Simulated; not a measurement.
# Mn2Cu2As2, HSE06: a self-consistent calculation at fixed positions

Program: an electronic-structure code (development build), plane waves with its own PAW datasets. The cell is a known structure type with other elements put in, at an estimated volume. It was generated, and needn't be a real material.

## Input

Lengths are in Å, energies in eV and positions fractional. Keys for the starting density, mixing and convergence are left out.

```yaml
crystal:
  lattice:
    - [3.75542679, 0.0, 0.0]
    - [0.0, 3.75542679, 0.0]
    - [0.0, 0.0, 6.54122332]
  atoms:
    - { symbol: Mn, position: [0.0, 0.5, 0.351], spin: 4.5 }
    - { symbol: Mn, position: [0.5, 0.0, 0.649], spin: -4.5 }
    - { symbol: Cu, position: [0.0, 0.0, 0.0], spin: 1.0 }
    - { symbol: Cu, position: [0.5, 0.5, 0.0], spin: -1.0 }
    - { symbol: As, position: [0.0, 0.5, 0.727], spin: 0.0 }
    - { symbol: As, position: [0.5, 0.0, 0.273], spin: 0.0 }
kpoints:
  mp_grid: { grid: [5, 5, 3], shift: [0, 0, 0] }
magnetization:
  spin_polarized: true
scf:
  occupations: { method: methfessel_paxton, width: 0.0847 }
hamiltonian:
  pseudopotentials: { kind: paw }
  xc: hse06
basis:
  ecutwfc: 420
```

## Result

- Free energy: -30760.7104 eV per cell, -5126.7851 eV per atom (its zero depends on the PAW datasets)
- Energy extrapolated to zero smearing: -30760.7107 eV per cell
- Valence electrons: 98
- k-points at the start of the run: 18
- Spin: collinear
- Total spin moment of the cell: about 0.0 μB

Electrons near each atom are the smooth valence density's integral over a sphere (radii in Å: Mn 1.40, Cu 1.40, As 1.40). The spheres may overlap, only waves up to 11 Å⁻¹ are summed, and the values aren't ionic charges. The spin moments are the program's own, from other spheres that don't overlap.

| Atom | Electrons | Spin moment, μB |
|---|---|---|
| Mn 1 | 14.11 | 4.13 |
| Mn 2 | 14.11 | -4.13 |
| Cu 3 | 18.72 | 0.00 |
| Cu 4 | 18.72 | 0.00 |
| As 5 | 14.37 | -0.01 |
| As 6 | 14.37 | 0.01 |

Long-wave Fourier components of the smooth valence density, as its integral over the cell times exp(-iG·r), in electrons:

| h k l | d, Å | Re | Im |
|---|---|---|---|
| 0 0 1 | 6.541 | 15.6 | 0.00 |
| 0 0 2 | 3.271 | 3.44 | 0.00 |
| 0 1 1 | 3.257 | 0.00 | -3.62 |
| 0 1 -1 | 3.257 | 0.00 | 3.62 |
| 1 0 1 | 3.257 | 0.00 | 3.62 |
| 1 0 -1 | 3.257 | 0.00 | -3.62 |
| 1 1 0 | 2.655 | -9.97 | 0.00 |
| 1 -1 0 | 2.655 | -9.97 | 0.00 |
| 0 1 2 | 2.466 | 0.00 | -12.3 |
| 0 1 -2 | 2.466 | 0.00 | 12.3 |
| 1 0 2 | 2.466 | 0.00 | 12.3 |
| 1 0 -2 | 2.466 | 0.00 | -12.3 |
| 1 1 1 | 2.461 | 39.6 | 0.00 |
| 1 1 -1 | 2.461 | 39.6 | 0.00 |

This state isn't known to be the ground state.
